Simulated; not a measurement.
# PdS2Ag2, r2SCAN with spin-orbit coupling: a self-consistent calculation at fixed positions

Program: an electronic-structure code (development build), plane waves with its own PAW datasets. The cell is a known structure type with other elements put in, then strained and with its atoms displaced. It was generated, and needn't be a real material.

## Input

Lengths are in Å, energies in eV and positions fractional. Keys for the starting density, mixing and convergence are left out.

```yaml
crystal:
  lattice:
    - [0.021288, 3.220321, 0.006583]
    - [4.906673, 0.032238, -0.006038]
    - [2.47054, 1.61545, -5.369756]
  atoms:
    - { symbol: Pd, position: [0.957264, 0.009776, 0.001131], spin: 1, spin_axis: [0.40318, 0.26363, -0.87632] }
    - { symbol: S, position: [0.381582, 0.869186, 0.271659] }
    - { symbol: S, position: [0.594482, 0.121952, 0.736212] }
    - { symbol: Ag, position: [0.36553, 0.349707, 0.27792] }
    - { symbol: Ag, position: [0.676677, 0.617634, 0.723712] }
kpoints:
  mp_grid: { grid: [6, 4, 4], shift: [0.0, 0.0, 0.5] }
magnetization:
  noncollinear: true
  spin_orbit: true
scf:
  occupations: { method: methfessel_paxton, width: 0.02 }
hamiltonian:
  pseudopotentials: { kind: paw_fr }
  xc: r2scan
basis:
  ecutwfc: 500
```

## Result

- Free energy: -23981.5629 eV per cell, -4796.3126 eV per atom (its zero depends on the PAW datasets)
- Energy extrapolated to zero smearing: -23981.5629 eV per cell
- Valence electrons: 68
- k-points at the start of the run: 96
- Spin: spinor wavefunctions, with every site's spin moment under 0.01 μB

Electrons near each atom are the smooth valence density's integral over a sphere (radii in Å: Pd 1.40, S 1.32, Ag 1.40). The spheres may overlap, only waves up to 11 Å⁻¹ are summed, and the values aren't ionic charges.

| Atom | Electrons |
|---|---|
| Pd 1 | 18.24 |
| S 2 | 5.93 |
| S 3 | 5.88 |
| Ag 4 | 18.06 |
| Ag 5 | 18.05 |

Long-wave Fourier components of the smooth valence density, as its integral over the cell times exp(-iG·r), in electrons:

| h k l | d, Å | Re | Im |
|---|---|---|---|
| 0 0 1 | 5.370 | 8.86 | -0.06 |
| 0 1 1 | 4.467 | 0.46 | -2.87 |
| 0 1 0 | 4.458 | -0.30 | -2.86 |
| 1 0 0 | 3.088 | -7.15 | 4.76 |
| 1 0 1 | 3.081 | -9.84 | 5.48 |
| 0 1 2 | 2.895 | 28.6 | 1.23 |
| 0 1 -1 | 2.889 | 28.1 | 1.44 |
| 1 1 1 | 2.708 | 29.5 | 0.99 |
| 0 0 2 | 2.685 | -15.4 | 0.28 |
| 1 -1 0 | 2.676 | 28.1 | -2.12 |
| 0 2 1 | 2.453 | 33.7 | 3.13 |
| 1 1 0 | 2.420 | 3.83 | 2.07 |
| 1 1 2 | 2.416 | 8.51 | 1.96 |
| 1 -1 -1 | 2.400 | 2.77 | 4.55 |

This state isn't known to be the ground state.
